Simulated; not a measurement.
# Ho2Zn2Cl8, PBE: a self-consistent calculation at fixed positions

Program: an electronic-structure code (development build), plane waves with its own PAW datasets. The cell is a known structure type with other elements put in, then strained and with its atoms displaced. It was generated, and needn't be a real material.

## Input

Lengths are in Å, energies in eV and positions fractional. Keys for the starting density, mixing and convergence are left out.

```yaml
crystal:
  lattice:
    - [6.253912, -0.05205, 0.039111]
    - [-0.063468, 7.53851, 0.098824]
    - [-0.02944, 0.085735, 6.616359]
  atoms:
    - { symbol: Ho, position: [0.025351, 0.181396, 0.251886] }
    - { symbol: Ho, position: [0.00982, 0.833261, 0.746284] }
    - { symbol: Zn, position: [0.510978, 0.671483, 0.261092] }
    - { symbol: Zn, position: [0.485767, 0.31801, 0.759285] }
    - { symbol: Cl, position: [0.206358, 0.098929, 0.948837] }
    - { symbol: Cl, position: [0.77818, 0.109975, 0.558688] }
    - { symbol: Cl, position: [0.764872, 0.887541, 0.064381] }
    - { symbol: Cl, position: [0.238432, 0.890111, 0.436739] }
    - { symbol: Cl, position: [0.271477, 0.374595, 0.392085] }
    - { symbol: Cl, position: [0.759111, 0.379321, 0.110326] }
    - { symbol: Cl, position: [0.75472, 0.632758, 0.614897] }
    - { symbol: Cl, position: [0.224849, 0.616227, 0.896092] }
kpoints:
  mp_grid: { grid: [3, 3, 3], shift: [0.5, 0.5, 0.5] }
magnetization:
  spin_polarized: false
scf:
  occupations: { method: fermi_dirac }
  lower_state_search: "off"
hamiltonian:
  pseudopotentials: { kind: paw }
  xc: pbe
basis:
  ecutwfc: 420
```

## Result

- Free energy: -37924.5891 eV per cell, -3160.3824 eV per atom (its zero depends on the PAW datasets)
- Energy extrapolated to zero smearing: -37923.8541 eV per cell
- Valence electrons: 122
- k-points at the start of the run: 14
- Spin: not polarised

Electrons near each atom are the smooth valence density's integral over a sphere (radii in Å: Ho 1.40, Zn 1.40, Cl 1.28). The spheres may overlap, only waves up to 11 Å⁻¹ are summed, and the values aren't ionic charges.

| Atom | Electrons |
|---|---|
| Ho 1 | 19.25 |
| Ho 2 | 19.22 |
| Zn 3 | 10.68 |
| Zn 4 | 10.68 |
| Cl 5 | 6.32 |
| Cl 6 | 6.24 |
| Cl 7 | 6.23 |
| Cl 8 | 6.26 |
| Cl 9 | 6.30 |
| Cl 10 | 6.25 |
| Cl 11 | 6.28 |
| Cl 12 | 6.29 |

Long-wave Fourier components of the smooth valence density, as its integral over the cell times exp(-iG·r), in electrons:

| h k l | d, Å | Re | Im |
|---|---|---|---|
| 0 1 0 | 7.536 | 9.37 | -0.64 |
| 0 0 1 | 6.615 | -0.48 | -0.58 |
| 1 0 0 | 6.253 | 19.6 | -3.93 |
| 0 1 1 | 5.037 | -18.0 | 0.63 |
| 0 1 -1 | 4.908 | 16.8 | -2.70 |
| 1 -1 0 | 4.852 | 29.8 | -1.46 |
| 1 1 0 | 4.773 | 23.3 | -1.72 |
| 1 0 1 | 4.549 | 0.90 | 1.43 |
| 1 0 -1 | 4.539 | 1.93 | -1.46 |
| 1 -1 -1 | 3.941 | -42.7 | 1.39 |
| 1 1 1 | 3.905 | -46.8 | 3.74 |
| 1 -1 1 | 3.885 | 42.2 | -3.00 |
| 1 1 -1 | 3.838 | 43.7 | -2.98 |
| 0 2 0 | 3.768 | -24.9 | 1.14 |

This state isn't known to be the ground state.
